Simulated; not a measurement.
# S6Ag2F2Bi4, PBEsol: a self-consistent calculation at fixed positions

Program: an electronic-structure code (development build), plane waves with its own PAW datasets. The cell is a known structure type with other elements put in, at an estimated volume. It was generated, and needn't be a real material.

## Input

Lengths are in Å, energies in eV and positions fractional. Keys for the starting density, mixing and convergence are left out.

```yaml
crystal:
  lattice:
    - [7.448982, 0.0, 0.0]
    - [0.0, 3.83625, 0.0]
    - [-2.368642, 0.0, 10.114643]
  atoms:
    - { symbol: S, position: [0.04252, 0.25, 0.14656] }
    - { symbol: S, position: [0.95748, 0.75, 0.85344] }
    - { symbol: Ag, position: [0.05921, 0.25, 0.40581] }
    - { symbol: Ag, position: [0.94079, 0.75, 0.59419] }
    - { symbol: S, position: [0.6827, 0.25, 0.58521] }
    - { symbol: S, position: [0.3173, 0.75, 0.41479] }
    - { symbol: S, position: [0.1993, 0.25, 0.66085] }
    - { symbol: S, position: [0.8007, 0.75, 0.33915] }
    - { symbol: F, position: [0.59583, 0.25, 0.8966] }
    - { symbol: F, position: [0.40417, 0.75, 0.1034] }
    - { symbol: Bi, position: [0.53801, 0.25, 0.34548] }
    - { symbol: Bi, position: [0.46199, 0.75, 0.65452] }
    - { symbol: Bi, position: [0.18535, 0.25, 0.9271] }
    - { symbol: Bi, position: [0.81465, 0.75, 0.0729] }
kpoints:
  mp_grid: { grid: [3, 5, 2], shift: [0.5, 0.5, 0.0] }
magnetization:
  spin_polarized: false
scf:
  occupations: { method: fermi_dirac, width: 0.0279 }
  lower_state_search: "off"
hamiltonian:
  pseudopotentials: { kind: paw }
  xc: pbesol
basis:
  ecutwfc: 420
```

## Result

- Free energy: -70925.1906 eV per cell, -5066.0850 eV per atom (its zero depends on the PAW datasets)
- Energy extrapolated to zero smearing: -70925.1906 eV per cell
- Valence electrons: 148
- k-points at the start of the run: 12
- Spin: not polarised

Electrons near each atom are the smooth valence density's integral over a sphere (radii in Å: S 1.32, Ag 1.40, F 0.96, Bi 1.40). The spheres may overlap, only waves up to 11 Å⁻¹ are summed, and the values aren't ionic charges.

| Atom | Electrons |
|---|---|
| S 1 | 5.38 |
| S 2 | 5.38 |
| Ag 3 | 18.06 |
| Ag 4 | 18.06 |
| S 5 | 5.41 |
| S 6 | 5.41 |
| S 7 | 5.35 |
| S 8 | 5.35 |
| F 9 | 6.59 |
| F 10 | 6.59 |
| Bi 11 | 12.77 |
| Bi 12 | 12.77 |
| Bi 13 | 12.70 |
| Bi 14 | 12.70 |

Long-wave Fourier components of the smooth valence density, as its integral over the cell times exp(-iG·r), in electrons:

| h k l | d, Å | Re | Im |
|---|---|---|---|
| 0 0 1 | 10.115 | -18.8 | 0.00 |
| 1 0 0 | 7.253 | 15.4 | 0.00 |
| 1 0 -1 | 6.657 | -9.79 | 0.00 |
| 1 0 1 | 5.345 | -1.68 | 0.00 |
| 0 0 2 | 5.057 | 19.4 | 0.00 |
| 1 0 -2 | 4.679 | 4.21 | 0.00 |
| 1 0 2 | 3.765 | 25.2 | 0.00 |
| 2 0 -1 | 3.692 | -22.9 | 0.00 |
| 2 0 0 | 3.626 | 24.9 | 0.00 |
| 0 1 1 | 3.587 | -11.7 | 0.00 |
| 0 1 -1 | 3.587 | 11.7 | 0.00 |
| 1 1 0 | 3.391 | -17.3 | 0.00 |
| 1 -1 0 | 3.391 | 17.3 | 0.00 |
| 0 0 3 | 3.372 | 22.4 | 0.00 |

This state isn't known to be the ground state.
